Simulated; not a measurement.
# La2Ga2Ge6, PBEsol: a self-consistent calculation at fixed positions

Program: an electronic-structure code (development build), plane waves with its own PAW datasets. The cell is a known structure type with other elements put in, then strained and with its atoms displaced. It was generated, and needn't be a real material.

## Input

Lengths are in Å, energies in eV and positions fractional. Keys for the starting density, mixing and convergence are left out.

```yaml
crystal:
  lattice:
    - [3.26789, 5.697161, -0.153605]
    - [-3.077386, 5.587174, -0.175733]
    - [0.020578, -0.176822, 5.782714]
  atoms:
    - { symbol: La, position: [0.354559, 0.328768, 0.748928] }
    - { symbol: La, position: [0.65646, 0.700174, 0.260022] }
    - { symbol: Ga, position: [0.041222, 0.971991, 0.001114] }
    - { symbol: Ga, position: [0.993574, 0.993473, 0.438346] }
    - { symbol: Ge, position: [0.210179, 0.176875, 0.233019] }
    - { symbol: Ge, position: [0.822313, 0.371003, 0.7666] }
    - { symbol: Ge, position: [0.589654, 0.233083, 0.258396] }
    - { symbol: Ge, position: [0.803568, 0.819182, 0.748402] }
    - { symbol: Ge, position: [0.228383, 0.59347, 0.245778] }
    - { symbol: Ge, position: [0.420067, 0.795191, 0.795689] }
kpoints:
  mp_grid: { grid: [3, 4, 3], shift: [0.5, 0.5, 0.0] }
magnetization:
  spin_polarized: false
scf:
  occupations: { method: fermi_dirac }
  lower_state_search: "off"
hamiltonian:
  pseudopotentials: { kind: paw }
  xc: pbesol
basis:
  ecutwfc: 420
```

## Result

- Free energy: -45331.7836 eV per cell, -4533.1784 eV per atom (its zero depends on the PAW datasets)
- Energy extrapolated to zero smearing: -45331.6968 eV per cell
- Valence electrons: 132
- k-points at the start of the run: 18
- Spin: not polarised

Electrons near each atom are the smooth valence density's integral over a sphere (radii in Å: La 1.40, Ga 1.40, Ge 1.40). The spheres may overlap, only waves up to 11 Å⁻¹ are summed, and the values aren't ionic charges.

| Atom | Electrons |
|---|---|
| La 1 | 8.27 |
| La 2 | 8.26 |
| Ga 3 | 12.36 |
| Ga 4 | 12.19 |
| Ge 5 | 13.03 |
| Ge 6 | 12.88 |
| Ge 7 | 13.14 |
| Ge 8 | 12.95 |
| Ge 9 | 13.19 |
| Ge 10 | 13.03 |

Long-wave Fourier components of the smooth valence density, as its integral over the cell times exp(-iG·r), in electrons:

| h k l | d, Å | Re | Im |
|---|---|---|---|
| 0 0 1 | 5.775 | 5.99 | -4.90 |
| 1 1 0 | 5.632 | 14.3 | 0.14 |
| 1 0 0 | 5.610 | 6.24 | -2.96 |
| 0 1 0 | 5.447 | 13.2 | 0.65 |
| 1 1 -1 | 4.158 | -14.8 | -0.82 |
| 1 0 -1 | 4.069 | 20.5 | -5.71 |
| 0 1 -1 | 4.036 | 17.0 | 4.65 |
| 1 0 1 | 3.980 | -22.1 | -5.64 |
| 1 1 1 | 3.916 | 17.2 | -12.4 |
| 0 1 1 | 3.892 | -15.1 | 1.11 |
| 2 1 0 | 3.281 | 14.3 | -4.05 |
| 1 2 0 | 3.183 | 10.0 | -4.79 |
| 1 -1 0 | 3.171 | 16.5 | -0.83 |
| 2 1 -1 | 2.913 | 2.29 | 0.65 |

This state isn't known to be the ground state.
